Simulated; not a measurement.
# Cm2Ir4, PBE: a self-consistent calculation at fixed positions

Program: an electronic-structure code (development build), plane waves with its own PAW datasets. The cell is a known structure type with other elements put in, then strained and with its atoms displaced. It was generated, and needn't be a real material.

## Input

Lengths are in Å, energies in eV and positions fractional. Keys for the starting density, mixing and convergence are left out.

```yaml
crystal:
  lattice:
    - [0.025526, 3.838927, 3.830952]
    - [3.855212, 0.026024, 3.830454]
    - [3.868414, 3.851631, 0.012822]
  atoms:
    - { symbol: Cm, position: [0.993784, 0.058857, 0.976752] }
    - { symbol: Cm, position: [0.238983, 0.278211, 0.24125] }
    - { symbol: Ir, position: [0.653916, 0.603605, 0.624755] }
    - { symbol: Ir, position: [0.133191, 0.617017, 0.622407] }
    - { symbol: Ir, position: [0.616398, 0.644497, 0.113678] }
    - { symbol: Ir, position: [0.64319, 0.100039, 0.598606] }
kpoints:
  mp_grid: { grid: [4, 4, 4], shift: [0.5, 0.0, 0.0] }
magnetization:
  spin_polarized: false
scf:
  occupations: { method: fermi_dirac }
  lower_state_search: "off"
hamiltonian:
  pseudopotentials: { kind: paw }
  xc: pbe
basis:
  ecutwfc: 420
```

## Result

- Free energy: -80125.3187 eV per cell, -13354.2198 eV per atom (its zero depends on the PAW datasets)
- Energy extrapolated to zero smearing: -80124.7680 eV per cell
- Valence electrons: 104
- k-points at the start of the run: 32
- Spin: not polarised

Electrons near each atom are the smooth valence density's integral over a sphere (radii in Å: Cm 1.40, Ir 1.40). The spheres may overlap, only waves up to 11 Å⁻¹ are summed, and the values aren't ionic charges.

| Atom | Electrons |
|---|---|
| Cm 1 | 15.59 |
| Cm 2 | 15.53 |
| Ir 3 | 16.04 |
| Ir 4 | 16.04 |
| Ir 5 | 16.00 |
| Ir 6 | 16.03 |

Long-wave Fourier components of the smooth valence density, as its integral over the cell times exp(-iG·r), in electrons:

| h k l | d, Å | Re | Im |
|---|---|---|---|
| 1 1 1 | 4.453 | -2.28 | -10.3 |
| 0 0 1 | 4.433 | -5.83 | 6.27 |
| 1 0 0 | 4.414 | -2.59 | 7.57 |
| 0 1 0 | 4.413 | -7.77 | 1.73 |
| 0 1 1 | 3.849 | -0.98 | -1.71 |
| 1 0 1 | 3.832 | -2.75 | 0.84 |
| 1 1 0 | 3.824 | -2.48 | -2.57 |
| 1 1 2 | 2.729 | 16.5 | 2.97 |
| 1 2 1 | 2.717 | 16.1 | -11.0 |
| 2 1 1 | 2.712 | 17.1 | 2.59 |
| 1 0 -1 | 2.708 | 16.4 | -4.11 |
| 0 1 -1 | 2.702 | 15.6 | -2.90 |
| 1 -1 0 | 2.702 | 15.7 | 7.60 |
| 1 2 2 | 2.328 | 17.2 | -16.9 |

This state isn't known to be the ground state.
